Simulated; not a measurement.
# K2Au7Sn4, PBE: a self-consistent calculation at fixed positions

Program: an electronic-structure code (development build), plane waves with its own PAW datasets. The cell is a crystal's, with a point defect. It was generated, and needn't be a real material.

## Input

Lengths are in Å, energies in eV and positions fractional. Keys for the starting density, mixing and convergence are left out.

```yaml
crystal:
  lattice:
    - [-4.487776, 4.389679, 4.132284]
    - [4.490476, -4.341771, 4.083377]
    - [4.435212, 4.289207, -4.080456]
  atoms:
    - { symbol: K, position: [0.508264, 0.989143, 0.509687] }
    - { symbol: K, position: [0.003147, 0.545211, 0.507618] }
    - { symbol: Au, position: [0.212536, 0.207662, 0.293204] }
    - { symbol: Au, position: [0.778155, 0.077592, 0.023186] }
    - { symbol: Au, position: [0.947894, 0.95232, 0.712965] }
    - { symbol: Au, position: [0.033527, 0.793034, 0.98592] }
    - { symbol: Au, position: [0.739568, 0.448534, 0.988232] }
    - { symbol: Au, position: [0.296292, 0.312259, 0.717986] }
    - { symbol: Au, position: [0.554385, 0.601693, 0.326552] }
    - { symbol: Sn, position: [0.611884, 0.618559, 0.711906] }
    - { symbol: Sn, position: [0.409481, 0.073097, 0.989423] }
    - { symbol: Sn, position: [0.914125, 0.879024, 0.261969] }
    - { symbol: Sn, position: [0.141126, 0.422135, 0.024271] }
kpoints:
  mp_grid: { grid: [3, 3, 3], shift: [0.5, 0.5, 0.0] }
magnetization:
  spin_polarized: false
scf:
  occupations: { method: fermi_dirac }
  lower_state_search: "off"
hamiltonian:
  pseudopotentials: { kind: paw }
  xc: pbe
basis:
  ecutwfc: 420
```

## Result

- Free energy: -119218.4629 eV per cell, -9170.6510 eV per atom (its zero depends on the PAW datasets)
- Energy extrapolated to zero smearing: -119218.3727 eV per cell
- Valence electrons: 207
- k-points at the start of the run: 14
- Spin: not polarised

Electrons near each atom are the smooth valence density's integral over a sphere (radii in Å: K 1.40, Au 1.40, Sn 1.40). The spheres may overlap, only waves up to 11 Å⁻¹ are summed, and the values aren't ionic charges.

| Atom | Electrons |
|---|---|
| K 1 | 7.87 |
| K 2 | 7.86 |
| Au 3 | 18.01 |
| Au 4 | 17.89 |
| Au 5 | 17.91 |
| Au 6 | 18.15 |
| Au 7 | 17.93 |
| Au 8 | 17.88 |
| Au 9 | 17.90 |
| Sn 10 | 12.41 |
| Sn 11 | 12.19 |
| Sn 12 | 12.46 |
| Sn 13 | 12.21 |

Long-wave Fourier components of the smooth valence density, as its integral over the cell times exp(-iG·r), in electrons:

| h k l | d, Å | Re | Im |
|---|---|---|---|
| 1 -1 0 | 6.259 | 58.7 | -12.1 |
| 0 0 1 | 6.185 | 35.7 | 1.51 |
| 0 1 0 | 6.047 | 4.28 | -5.71 |
| 1 0 -1 | 6.042 | 21.5 | 14.2 |
| 1 0 0 | 6.001 | 15.9 | 6.75 |
| 0 1 -1 | 5.931 | 6.03 | -10.6 |
| 1 -1 -1 | 4.463 | -28.3 | -17.2 |
| 1 -1 1 | 4.339 | -17.0 | -13.5 |
| 1 1 -1 | 4.108 | 26.1 | 13.2 |
| 2 -1 -1 | 3.594 | 12.3 | -0.51 |
| 1 -2 0 | 3.581 | -18.0 | -1.99 |
| 0 1 1 | 3.568 | 6.69 | -8.83 |
| 2 -1 0 | 3.553 | 4.43 | -16.0 |
| 1 0 -2 | 3.551 | 4.36 | 27.4 |

This state isn't known to be the ground state.
